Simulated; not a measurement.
# Bi4Fe4O12, PBE +U: a self-consistent calculation at fixed positions

Program: an electronic-structure code (development build), plane waves with its own PAW datasets. The cell is a known structure type with other elements put in, at an estimated volume. It was generated, and needn't be a real material.

## Input

Lengths are in Å, energies in eV and positions fractional. Keys for the starting density, mixing and convergence are left out.

```yaml
crystal:
  lattice:
    - [6.82791245, 0.0, 0.0]
    - [-1.70697811, 2.95657622, 0.0]
    - [0.0, 0.0, 12.49321116]
  atoms:
    - { symbol: Bi, position: [0.0, 0.0, 0.0] }
    - { symbol: Bi, position: [0.5, 0.0, 0.0] }
    - { symbol: Bi, position: [0.0, 0.0, 0.5] }
    - { symbol: Bi, position: [0.5, 0.0, 0.5] }
    - { symbol: Fe, position: [0.333335, 0.33333, 0.25] }
    - { symbol: Fe, position: [0.833335, 0.33333, 0.25] }
    - { symbol: Fe, position: [0.166665, 0.66667, 0.75] }
    - { symbol: Fe, position: [0.666665, 0.66667, 0.75] }
    - { symbol: O, position: [0.333335, 0.33333, 0.085] }
    - { symbol: O, position: [0.833335, 0.33333, 0.085] }
    - { symbol: O, position: [0.166665, 0.66667, 0.585] }
    - { symbol: O, position: [0.666665, 0.66667, 0.585] }
    - { symbol: O, position: [0.333335, 0.33333, 0.415] }
    - { symbol: O, position: [0.833335, 0.33333, 0.415] }
    - { symbol: O, position: [0.166665, 0.66667, 0.915] }
    - { symbol: O, position: [0.666665, 0.66667, 0.915] }
    - { symbol: O, position: [0.0, 0.0, 0.25] }
    - { symbol: O, position: [0.5, 0.0, 0.25] }
    - { symbol: O, position: [0.0, 0.0, 0.75] }
    - { symbol: O, position: [0.5, 0.0, 0.75] }
kpoints:
  mp_grid: { grid: [3, 6, 2], shift: [0.5, 0.0, 0.5] }
magnetization:
  spin_polarized: true
scf:
  occupations: { method: fermi_dirac }
hamiltonian:
  pseudopotentials: { kind: paw }
  xc: pbe
  hubbard:
    projectors: all-electron-ortho-atomic
    sites: [{ species: Fe, l: d, u_eff: 2.63 }]
basis:
  ecutwfc: 420
```

## Result

- Free energy: -74302.9233 eV per cell, -3715.1462 eV per atom (its zero depends on the PAW datasets)
- Energy extrapolated to zero smearing: -74302.8684 eV per cell
- Valence electrons: 196
- k-points at the start of the run: 18 (the crystal's symmetry wasn't imposed)
- Spin: collinear
- Total spin moment of the cell: about 0.0 μB

Electrons near each atom are the smooth valence density's integral over a sphere (radii in Å: Bi 1.40, Fe 1.40, O 0.95). The spheres may overlap, only waves up to 11 Å⁻¹ are summed, and the values aren't ionic charges. The spin moments are the program's own, from other spheres that don't overlap.

| Atom | Electrons | Spin moment, μB |
|---|---|---|
| Bi 1 | 12.94 | 0.00 |
| Bi 2 | 12.94 | 0.00 |
| Bi 3 | 12.94 | 0.00 |
| Bi 4 | 12.94 | 0.00 |
| Fe 5 | 15.68 | -3.66 |
| Fe 6 | 15.68 | 3.66 |
| Fe 7 | 15.68 | -3.66 |
| Fe 8 | 15.68 | 3.66 |
| O 9 | 5.74 | -0.08 |
| O 10 | 5.74 | 0.08 |
| O 11 | 5.74 | -0.08 |
| O 12 | 5.74 | 0.08 |
| O 13 | 5.74 | -0.08 |
| O 14 | 5.74 | 0.08 |
| O 15 | 5.74 | -0.08 |
| O 16 | 5.74 | 0.08 |
| O 17 | 5.70 | 0.09 |
| O 18 | 5.70 | -0.09 |
| O 19 | 5.70 | -0.09 |
| O 20 | 5.70 | 0.09 |

Long-wave Fourier components of the smooth valence density, as its integral over the cell times exp(-iG·r), in electrons:

| h k l | d, Å | Re | Im |
|---|---|---|---|
| 0 0 2 | 6.247 | -8.50 | 0.00 |
| 0 0 4 | 3.123 | 76.9 | 0.00 |
| 0 1 0 | 2.957 | 8.90 | 0.00 |
| 2 0 0 | 2.957 | 8.88 | 0.00 |
| 2 -1 0 | 2.957 | 8.89 | 0.00 |
| 0 1 1 | 2.877 | -53.6 | 0.00 |
| 0 1 -1 | 2.877 | 53.6 | 0.00 |
| 2 0 1 | 2.877 | 53.5 | 0.00 |
| 2 0 -1 | 2.877 | -53.5 | 0.00 |
| 2 -1 1 | 2.877 | -53.6 | 0.00 |
| 2 -1 -1 | 2.877 | 53.6 | 0.00 |
| 0 1 2 | 2.672 | 23.9 | 0.00 |
| 0 1 -2 | 2.672 | 23.9 | 0.00 |
| 2 0 2 | 2.672 | 24.0 | 0.00 |

This state isn't known to be the ground state.
